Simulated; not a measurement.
# Ta2S8K4Nb2, a composed functional: a self-consistent calculation at fixed positions

Program: an electronic-structure code (development build), plane waves with its own PAW datasets. The cell is a known structure type with other elements put in, then strained and with its atoms displaced. It was generated, and needn't be a real material.

## Input

Lengths are in Å, energies in eV and positions fractional. Keys for the starting density, mixing and convergence are left out.

```yaml
crystal:
  lattice:
    - [-5.496261, -0.014342, -0.020363]
    - [2.790289, -0.015098, 11.314953]
    - [2.764992, 6.527392, -0.002464]
  atoms:
    - { symbol: Ta, position: [0.631054, 0.252823, 0.24926] }
    - { symbol: Ta, position: [0.368692, 0.746354, 0.746896] }
    - { symbol: S, position: [0.31317, 0.362631, 0.048875] }
    - { symbol: S, position: [0.050803, 0.362324, 0.452436] }
    - { symbol: S, position: [0.412319, 0.135422, 0.454885] }
    - { symbol: S, position: [0.739798, 0.136116, 0.053635] }
    - { symbol: S, position: [0.681024, 0.640883, 0.961291] }
    - { symbol: S, position: [0.958066, 0.635786, 0.544271] }
    - { symbol: S, position: [0.584392, 0.860713, 0.553275] }
    - { symbol: S, position: [0.272306, 0.864552, 0.955046] }
    - { symbol: K, position: [0.307021, 0.604111, 0.25101] }
    - { symbol: K, position: [0.949277, 0.891109, 0.254315] }
    - { symbol: K, position: [0.703407, 0.38998, 0.753255] }
    - { symbol: K, position: [0.05132, 0.104335, 0.748885] }
    - { symbol: Nb, position: [0.124516, 0.249028, 0.250636] }
    - { symbol: Nb, position: [0.878344, 0.747958, 0.75391] }
kpoints:
  mp_grid: { grid: [4, 2, 3], shift: [0.5, 0.0, 0.5] }
magnetization:
  spin_polarized: false
scf:
  occupations: { method: fermi_dirac }
  lower_state_search: "off"
hamiltonian:
  pseudopotentials: { kind: paw }
  xc:
    exchange: { pbe: { weight: 1.0, kappa: 1.129, mu: 0.1167 } }
    correlation: pbesol
basis:
  ecutwfc: 420
```

## Result

- Free energy: -41727.1337 eV per cell, -2607.9459 eV per atom (its zero depends on the PAW datasets)
- Energy extrapolated to zero smearing: -41726.9844 eV per cell
- Valence electrons: 136
- k-points at the start of the run: 12
- Spin: not polarised

Electrons near each atom are the smooth valence density's integral over a sphere (radii in Å: Ta 1.40, S 1.32, K 1.40, Nb 1.40). The spheres may overlap, only waves up to 11 Å⁻¹ are summed, and the values aren't ionic charges.

| Atom | Electrons |
|---|---|
| Ta 1 | 11.63 |
| Ta 2 | 11.71 |
| S 3 | 5.57 |
| S 4 | 5.59 |
| S 5 | 5.51 |
| S 6 | 5.61 |
| S 7 | 5.56 |
| S 8 | 5.57 |
| S 9 | 5.57 |
| S 10 | 5.53 |
| K 11 | 7.82 |
| K 12 | 7.82 |
| K 13 | 7.82 |
| K 14 | 7.82 |
| Nb 15 | 12.19 |
| Nb 16 | 12.05 |

Long-wave Fourier components of the smooth valence density, as its integral over the cell times exp(-iG·r), in electrons:

| h k l | d, Å | Re | Im |
|---|---|---|---|
| 0 1 0 | 11.305 | -0.40 | 0.06 |
| 0 0 1 | 6.520 | -0.05 | -0.45 |
| 0 1 -1 | 5.658 | 32.5 | -0.26 |
| 0 2 0 | 5.652 | -41.5 | -0.31 |
| 0 1 1 | 5.638 | -32.7 | 0.30 |
| 1 -1 -1 | 4.957 | -4.55 | 0.93 |
| 1 0 -1 | 4.945 | 4.55 | 0.52 |
| 1 -1 0 | 4.942 | 4.08 | 0.46 |
| 1 0 0 | 4.925 | 5.92 | -0.38 |
| 0 2 -1 | 4.279 | -0.58 | 0.33 |
| 0 2 1 | 4.263 | 0.23 | 0.11 |
| 1 -2 -1 | 4.220 | 5.07 | -1.46 |
| 1 -2 0 | 4.215 | 4.30 | -0.61 |
| 1 1 -1 | 4.199 | -4.45 | -0.14 |

This state isn't known to be the ground state.
